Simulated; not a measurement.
# Mn2O4H2, r2SCAN: a self-consistent calculation at fixed positions

Program: an electronic-structure code (development build), plane waves with its own PAW datasets. The cell is a known structure type with other elements put in, at an estimated volume. It was generated, and needn't be a real material.

## Input

Lengths are in Å, energies in eV and positions fractional. Keys for the starting density, mixing and convergence are left out.

```yaml
crystal:
  lattice:
    - [1.5029225, 2.60314091, 0.0]
    - [4.50876552, -2.60314091, 0.0]
    - [0.0, -1.73542362, 4.52470619]
  atoms:
    - { symbol: Mn, position: [0.0, 0.0, 0.0] }
    - { symbol: Mn, position: [0.5, 0.5, 0.0] }
    - { symbol: O, position: [0.4, 0.2, 0.8] }
    - { symbol: O, position: [0.9, 0.7, 0.8] }
    - { symbol: O, position: [0.11365, 0.29545, 0.2273] }
    - { symbol: O, position: [0.61365, 0.79545, 0.2273] }
    - { symbol: H, position: [0.2302, 0.2566, 0.4604] }
    - { symbol: H, position: [0.7302, 0.7566, 0.4604] }
kpoints:
  mp_grid: { grid: [6, 4, 4], shift: [0.0, 0.0, 0.0] }
magnetization:
  spin_polarized: true
scf:
  occupations: { method: tetrahedron }
hamiltonian:
  pseudopotentials: { kind: paw }
  xc: r2scan
basis:
  ecutwfc: 500
```

## Result

- Free energy: -10116.6208 eV per cell, -1264.5776 eV per atom (its zero depends on the PAW datasets)
- Valence electrons: 56
- k-points at the start of the run: 52
- Spin: collinear
- Total spin moment of the cell: about 8.0 μB

Electrons near each atom are the smooth valence density's integral over a sphere (radii in Å: Mn 1.40, O 0.95, H 0.66). The spheres may overlap, only waves up to 11 Å⁻¹ are summed, and the values aren't ionic charges. The spin moments are the program's own, from other spheres that don't overlap.

| Atom | Electrons | Spin moment, μB |
|---|---|---|
| Mn 1 | 15.10 | 3.41 |
| Mn 2 | 15.10 | 3.41 |
| O 3 | 5.77 | 0.01 |
| O 4 | 5.77 | 0.01 |
| O 5 | 5.90 | 0.03 |
| O 6 | 5.90 | 0.03 |
| H 7 | 0.87 | 0.01 |
| H 8 | 0.87 | 0.01 |

Long-wave Fourier components of the smooth valence density, as the integral over the cell of the density times exp(-iG·r), in electrons:

| h k l | d, Å | Re | Im |
|---|---|---|---|
| 0 0 1 | 4.525 | 28.1 | -0.73 |
| 1 1 0 | 2.557 | 4.41 | 0.33 |
| 1 -1 -1 | 2.557 | 4.41 | -0.33 |
| 0 2 0 | 2.557 | 4.41 | -0.33 |
| 1 -1 0 | 2.430 | 24.2 | -0.20 |
| 1 1 -1 | 2.430 | 24.2 | 0.20 |
| 0 2 1 | 2.430 | 24.2 | -0.20 |
| 0 0 2 | 2.262 | 4.95 | 2.49 |
| 1 -1 -2 | 2.065 | 6.82 | -1.37 |
| 1 1 1 | 2.065 | 6.83 | 1.37 |
| 0 2 -1 | 2.065 | 6.83 | -1.37 |
| 1 1 -2 | 1.879 | 24.6 | 1.87 |
| 1 -1 1 | 1.879 | 24.6 | -1.87 |
| 0 2 2 | 1.879 | 24.6 | -1.87 |

This state isn't known to be the ground state.
